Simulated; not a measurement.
# Cu4Zn2Ag8, a composed functional: a self-consistent calculation at fixed positions

Program: an electronic-structure code (development build), plane waves with its own PAW datasets. The cell is a known structure type with other elements put in, at an estimated volume. It was generated, and needn't be a real material.

## Input

Lengths are in Å, energies in eV and positions fractional. Keys for the starting density, mixing and convergence are left out.

```yaml
crystal:
  lattice:
    - [6.02491, 0.0, 0.0]
    - [0.0, 6.268706, 0.0]
    - [2.257953, 0.0, 6.969754]
  atoms:
    - { symbol: Cu, position: [0.25638, 0.52333, 0.43317], spin: 1.0 }
    - { symbol: Cu, position: [0.74362, 0.02333, 0.56683], spin: 1.0 }
    - { symbol: Zn, position: [0.7813, 0.4725, 0.7976] }
    - { symbol: Zn, position: [0.2187, 0.9725, 0.2024] }
    - { symbol: Ag, position: [0.0182, 0.2464, 0.2562] }
    - { symbol: Ag, position: [0.9818, 0.7464, 0.7438] }
    - { symbol: Ag, position: [0.035, 0.2356, 0.7275] }
    - { symbol: Ag, position: [0.965, 0.7356, 0.2725] }
    - { symbol: Cu, position: [0.2269, 0.5125, 0.94563], spin: 1.0 }
    - { symbol: Cu, position: [0.7731, 0.0125, 0.05437], spin: 1.0 }
    - { symbol: Ag, position: [0.5837, 0.4523, 0.6199] }
    - { symbol: Ag, position: [0.4163, 0.9523, 0.3801] }
    - { symbol: Ag, position: [0.5953, 0.4447, 0.0832] }
    - { symbol: Ag, position: [0.4047, 0.9447, 0.9168] }
kpoints:
  mp_grid: { grid: [3, 3, 3], shift: [0.5, 0.0, 0.5] }
magnetization:
  spin_polarized: true
scf:
  occupations: { method: fermi_dirac }
hamiltonian:
  pseudopotentials: { kind: paw }
  xc:
    exchange: { pbe: { weight: 1.0, kappa: 0.711, mu: 0.2062 } }
    correlation: pbe
basis:
  ecutwfc: 420
```

## Result

- Free energy: -93709.6745 eV per cell, -6693.5482 eV per atom (its zero depends on the PAW datasets)
- Energy extrapolated to zero smearing: -93709.6015 eV per cell
- Valence electrons: 252
- k-points at the start of the run: 10
- Spin: collinear, with every site's spin moment under 0.01 μB

Electrons near each atom are the smooth valence density's integral over a sphere (radii in Å: Cu 1.40, Zn 1.40, Ag 1.40). The spheres may overlap, only waves up to 11 Å⁻¹ are summed, and the values aren't ionic charges.

| Atom | Electrons |
|---|---|
| Cu 1 | 18.26 |
| Cu 2 | 18.26 |
| Zn 3 | 13.44 |
| Zn 4 | 13.44 |
| Ag 5 | 18.23 |
| Ag 6 | 18.23 |
| Ag 7 | 18.22 |
| Ag 8 | 18.22 |
| Cu 9 | 18.25 |
| Cu 10 | 18.25 |
| Ag 11 | 18.25 |
| Ag 12 | 18.25 |
| Ag 13 | 18.20 |
| Ag 14 | 18.20 |

Long-wave Fourier components of the smooth valence density, as its integral over the cell times exp(-iG·r), in electrons:

| h k l | d, Å | Re | Im |
|---|---|---|---|
| 0 0 1 | 6.970 | 6.10 | 0.00 |
| 1 0 0 | 5.732 | 17.2 | 0.00 |
| 1 0 1 | 5.300 | -22.5 | 0.00 |
| 0 1 1 | 4.661 | 5.06 | -20.5 |
| 0 1 -1 | 4.661 | -5.06 | 20.5 |
| 1 1 0 | 4.230 | 11.0 | 14.5 |
| 1 -1 0 | 4.230 | -11.0 | 14.5 |
| 1 1 1 | 4.047 | 0.27 | -6.24 |
| 1 -1 1 | 4.047 | -0.27 | -6.24 |
| 1 0 -1 | 3.879 | 18.1 | 0.00 |
| 1 0 2 | 3.494 | -8.56 | 0.00 |
| 0 0 2 | 3.485 | -9.01 | 0.00 |
| 1 1 -1 | 3.299 | 2.91 | -8.41 |
| 1 -1 -1 | 3.299 | -2.91 | -8.41 |

This state isn't known to be the ground state.
